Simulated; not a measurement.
# NiSiMn, PBEsol: a self-consistent calculation at fixed positions

Program: an electronic-structure code (development build), plane waves with its own PAW datasets. The cell is a known structure type with other elements put in, at an estimated volume. It was generated, and needn't be a real material.

## Input

Lengths are in Å, energies in eV and positions fractional. Keys for the starting density, mixing and convergence are left out.

```yaml
crystal:
  lattice:
    - [0.0, 2.716083, 2.716083]
    - [2.716083, 0.0, 2.716083]
    - [2.716083, 2.716083, 0.0]
  atoms:
    - { symbol: Ni, position: [0.25, 0.25, 0.25] }
    - { symbol: Si, position: [0.5, 0.5, 0.5] }
    - { symbol: Mn, position: [0.0, 0.0, 0.0] }
kpoints:
  mp_grid: { grid: [6, 6, 6], shift: [0.0, 0.0, 0.0] }
magnetization:
  spin_polarized: false
scf:
  occupations: { method: fermi_dirac, width: 0.051 }
  lower_state_search: "off"
hamiltonian:
  pseudopotentials: { kind: paw }
  xc: pbesol
basis:
  ecutwfc: 420
```

## Result

- Free energy: -10295.0079 eV per cell, -3431.6693 eV per atom (its zero depends on the PAW datasets)
- Energy extrapolated to zero smearing: -10294.9673 eV per cell
- Valence electrons: 37
- k-points at the start of the run: 16
- Spin: not polarised

Electrons near each atom are the smooth valence density's integral over a sphere (radii in Å: Ni 1.38, Si 1.40, Mn 1.40). The spheres may overlap, only waves up to 11 Å⁻¹ are summed, and the values aren't ionic charges.

| Atom | Electrons |
|---|---|
| Ni 1 | 18.36 |
| Si 2 | 3.57 |
| Mn 3 | 14.69 |

Long-wave Fourier components of the smooth valence density, as the integral over the cell of the density times exp(-iG·r), in electrons:

| h k l | d, Å | Re | Im |
|---|---|---|---|
| 0 0 1 | 3.136 | 9.49 | -13.9 |
| 0 1 0 | 3.136 | 9.49 | -13.9 |
| 1 0 0 | 3.136 | 9.49 | -13.9 |
| 1 1 1 | 3.136 | 9.49 | 13.9 |
| 0 1 1 | 2.716 | -2.46 | 0.00 |
| 1 0 1 | 2.716 | -2.46 | 0.00 |
| 1 1 0 | 2.716 | -2.46 | 0.00 |
| 0 1 -1 | 1.921 | 17.1 | 0.00 |
| 1 0 -1 | 1.921 | 17.1 | 0.00 |
| 1 1 2 | 1.921 | 17.1 | 0.00 |
| 1 2 1 | 1.921 | 17.1 | 0.00 |
| 1 -1 0 | 1.921 | 17.1 | 0.00 |
| 2 1 1 | 1.921 | 17.1 | 0.00 |
| 0 1 2 | 1.638 | 6.08 | 8.50 |

This state isn't known to be the ground state. Spin polarisation was switched off, and a magnetic state may lie much lower.
